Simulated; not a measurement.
# O8Ag6As2, LDA: a self-consistent calculation at fixed positions

Program: an electronic-structure code (development build), plane waves with its own PAW datasets. The cell is a slab in vacuum. It was generated, and needn't be a real material.

## Input

Lengths are in Å, energies in eV and positions fractional. Keys for the starting density, mixing and convergence are left out.

```yaml
crystal:
  lattice:
    - [6.005057, 0.0, 0.0]
    - [-0.080323, -6.043501, 0.0]
    - [0.0, 0.0, 16.386327]
  atoms:
    - { symbol: O, position: [0.348622, 0.347029, 0.105536] }
    - { symbol: O, position: [0.16241, 0.851774, 0.024762] }
    - { symbol: O, position: [0.638329, 0.682216, 0.097891] }
    - { symbol: O, position: [0.848084, 0.156124, 0.028733] }
    - { symbol: O, position: [0.641489, 0.347999, 0.21765] }
    - { symbol: O, position: [0.831993, 0.864275, 0.289713] }
    - { symbol: O, position: [0.357855, 0.653427, 0.209001] }
    - { symbol: O, position: [0.141645, 0.185425, 0.282665] }
    - { symbol: Ag, position: [0.242001, 0.534079, 0.343279] }
    - { symbol: Ag, position: [0.017613, 0.765197, 0.154831] }
    - { symbol: Ag, position: [0.785918, 0.498019, 0.33461] }
    - { symbol: Ag, position: [0.004365, 0.25491, 0.1484] }
    - { symbol: Ag, position: [0.49367, 0.999881, 0.065205] }
    - { symbol: Ag, position: [0.475842, 0.008652, 0.242955] }
    - { symbol: As, position: [0.999174, 0.022141, 0.338613] }
    - { symbol: As, position: [0.509042, 0.512465, 0.159388] }
kpoints:
  mp_grid: { grid: [3, 3, 1], shift: [0.5, 0.5, 0.0] }
magnetization:
  spin_polarized: false
scf:
  occupations: { method: gaussian, width: 0.026 }
hamiltonian:
  pseudopotentials: { kind: paw }
  xc: lda
basis:
  ecutwfc: 420
```

## Result

- Free energy: -58713.7261 eV per cell, -3669.6079 eV per atom (its zero depends on the PAW datasets)
- Energy extrapolated to zero smearing: -58713.7211 eV per cell
- Valence electrons: 192
- k-points at the start of the run: 5
- Spin: not polarised

Electrons near each atom are the smooth valence density's integral over a sphere (radii in Å: O 0.95, Ag 1.40, As 1.40). The spheres may overlap, only waves up to 11 Å⁻¹ are summed, and the values aren't ionic charges.

| Atom | Electrons |
|---|---|
| O 1 | 5.75 |
| O 2 | 5.22 |
| O 3 | 5.75 |
| O 4 | 5.22 |
| O 5 | 5.83 |
| O 6 | 5.79 |
| O 7 | 6.03 |
| O 8 | 5.80 |
| Ag 9 | 17.85 |
| Ag 10 | 17.84 |
| Ag 11 | 17.89 |
| Ag 12 | 17.89 |
| Ag 13 | 17.81 |
| Ag 14 | 17.90 |
| As 15 | 16.04 |
| As 16 | 18.61 |

Long-wave Fourier components of the smooth valence density, as the integral over the cell of the density times exp(-iG·r), in electrons:

| h k l | d, Å | Re | Im |
|---|---|---|---|
| 0 0 1 | 16.386 | 41.5 | -145 |
| 0 0 2 | 8.193 | -51.2 | -31.2 |
| 0 1 0 | 6.043 | 1.68 | 1.09 |
| 1 0 0 | 6.005 | 3.56 | -5.15 |
| 0 1 1 | 5.670 | 19.9 | 6.17 |
| 0 1 -1 | 5.670 | 18.8 | -6.79 |
| 1 0 1 | 5.638 | -18.9 | -5.85 |
| 1 0 -1 | 5.638 | -11.6 | 2.72 |
| 0 0 3 | 5.462 | 10.4 | -13.5 |
| 0 1 2 | 4.864 | 12.3 | -11.4 |
| 0 1 -2 | 4.864 | 13.4 | 12.3 |
| 1 0 2 | 4.843 | -5.77 | 19.9 |
| 1 0 -2 | 4.843 | -1.19 | -18.6 |
| 1 -1 0 | 4.288 | -0.82 | 2.00 |

This state isn't known to be the ground state.
